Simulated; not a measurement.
# Si2SrPd2, a composed functional: a self-consistent calculation at fixed positions

Program: an electronic-structure code (development build), plane waves with its own PAW datasets. The cell is strained, with displaced atoms. It was generated, and needn't be a real material.

## Input

Lengths are in Å, energies in eV and positions fractional. Keys for the starting density, mixing and convergence are left out.

```yaml
crystal:
  lattice:
    - [-0.025557, 4.205967, -0.025738]
    - [4.219334, -0.025557, 0.04536]
    - [2.044919, 2.119694, -4.847681]
  atoms:
    - { symbol: Si, position: [0.394723, 0.408717, 0.19826] }
    - { symbol: Si, position: [0.570805, 0.674534, 0.805406] }
    - { symbol: Sr, position: [0.944771, 0.004167, 0.048757] }
    - { symbol: Pd, position: [0.683308, 0.308999, 0.503124] }
    - { symbol: Pd, position: [0.307207, 0.866081, 0.51343] }
kpoints:
  mp_grid: { grid: [3, 3, 3], shift: [0, 0, 0] }
magnetization:
  spin_polarized: false
scf:
  occupations: { method: fermi_dirac }
hamiltonian:
  pseudopotentials: { kind: paw }
  xc: { exchange: pbe, correlation: pbe, exx: { coeff: 0.431 } }
basis:
  ecutwfc: 420
```

## Result

The hybrid ran on the mesh above. Its free energy and density were then corrected to a 5×5×4 mesh, by adding the change that a PBE run showed between the two meshes.

- Free energy: -18775.6613 eV per cell, -3755.1323 eV per atom (its zero depends on the PAW datasets)
- Valence electrons: 54
- k-points at the start of the run: 14
- Spin: not polarised

Electrons near each atom are the smooth valence density's integral over a sphere (radii in Å: Si 1.40, Sr 1.40, Pd 1.40). The spheres may overlap, only waves up to 11 Å⁻¹ are summed, and the values aren't ionic charges.

| Atom | Electrons |
|---|---|
| Si 1 | 4.05 |
| Si 2 | 4.00 |
| Sr 3 | 8.20 |
| Pd 4 | 17.64 |
| Pd 5 | 17.77 |

Long-wave Fourier components of the smooth valence density, as its integral over the cell times exp(-iG·r), in electrons:

| h k l | d, Å | Re | Im |
|---|---|---|---|
| 0 0 1 | 4.856 | -21.7 | -0.60 |
| 0 1 0 | 3.900 | 7.74 | -2.09 |
| 1 0 1 | 3.876 | 14.4 | -0.31 |
| 1 0 0 | 3.842 | -8.07 | 1.38 |
| 0 1 1 | 3.839 | -2.49 | 2.27 |
| 1 -1 0 | 2.996 | -12.9 | -10.1 |
| 1 1 1 | 2.961 | -9.39 | 10.1 |
| 0 1 -1 | 2.595 | 1.36 | 2.45 |
| 1 0 2 | 2.580 | -5.13 | -0.31 |
| 1 -1 1 | 2.577 | 21.0 | 10.3 |
| 1 0 -1 | 2.551 | 10.0 | 2.81 |
| 0 1 2 | 2.542 | 6.72 | -5.11 |
| 1 1 0 | 2.535 | 18.4 | -7.33 |
| 1 -1 -1 | 2.523 | 19.4 | 14.1 |

This state isn't known to be the ground state.
